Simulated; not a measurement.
# H8, r2SCAN: a self-consistent calculation at fixed positions

Program: an electronic-structure code (development build), plane waves with its own PAW datasets. The cell is a known structure type with other elements put in, at an estimated volume, with no exact symmetry. It was generated, and needn't be a real material.

## Input

Lengths are in Å, energies in eV and positions fractional. Keys for the starting density, mixing and convergence are left out.

```yaml
crystal:
  lattice:
    - [3.81047252, -0.00139252, 0.00169192]
    - [-0.00139252, 3.80703744, 0.00439056]
    - [0.00169192, 0.00439056, 3.8048944]
  atoms:
    - { symbol: H, position: [0.01413, 0.003201, 0.999401] }
    - { symbol: H, position: [0.49768, 0.462912, 0.526847] }
    - { symbol: H, position: [0.998836, 0.517413, 0.253842] }
    - { symbol: H, position: [0.039898, 0.480149, 0.735163] }
    - { symbol: H, position: [0.209986, 0.02242, 0.49103] }
    - { symbol: H, position: [0.725781, 0.010584, 0.517335] }
    - { symbol: H, position: [0.527835, 0.743194, 0.994587] }
    - { symbol: H, position: [0.507987, 0.257981, 0.965916] }
kpoints:
  mp_grid: { grid: [5, 5, 5], shift: [0.5, 0.5, 0.0] }
magnetization:
  spin_polarized: false
scf:
  occupations: { method: fermi_dirac }
  lower_state_search: "off"
hamiltonian:
  pseudopotentials: { kind: paw }
  xc: r2scan
basis:
  ecutwfc: 500
```

## Result

- Free energy: -113.0881 eV per cell, -14.1360 eV per atom (its zero depends on the PAW datasets)
- Energy extrapolated to zero smearing: -113.0571 eV per cell
- Valence electrons: 8
- k-points at the start of the run: 63
- Spin: not polarised

Electrons near each atom are the smooth valence density's integral over a sphere (radii in Å: H 0.66). The spheres may overlap, only waves up to 11 Å⁻¹ are summed, and the values aren't ionic charges.

| Atom | Electrons |
|---|---|
| H 1 | 0.42 |
| H 2 | 0.41 |
| H 3 | 0.41 |
| H 4 | 0.41 |
| H 5 | 0.41 |
| H 6 | 0.41 |
| H 7 | 0.41 |
| H 8 | 0.41 |

Long-wave Fourier components of the smooth valence density, as its integral over the cell times exp(-iG·r), in electrons:

| h k l | d, Å | Re | Im |
|---|---|---|---|
| 1 0 0 | 3.811 | 0.08 | -0.07 |
| 0 1 0 | 3.807 | -0.05 | -0.33 |
| 0 0 1 | 3.805 | -0.08 | 0.32 |
| 0 1 1 | 2.694 | 0.23 | 0.19 |
| 1 -1 0 | 2.694 | 0.23 | 0.00 |
| 1 0 1 | 2.694 | -0.08 | -0.18 |
| 1 1 0 | 2.692 | 0.00 | 0.20 |
| 1 0 -1 | 2.691 | -0.15 | 0.34 |
| 0 1 -1 | 2.688 | -0.23 | 0.31 |
| 1 1 1 | 2.200 | -0.11 | -0.10 |
| 1 -1 -1 | 2.200 | 0.28 | -0.07 |
| 1 -1 1 | 2.198 | -0.06 | 0.12 |
| 1 1 -1 | 2.195 | 0.22 | -0.28 |
| 2 0 0 | 1.905 | 1.13 | -0.51 |

This state isn't known to be the ground state.
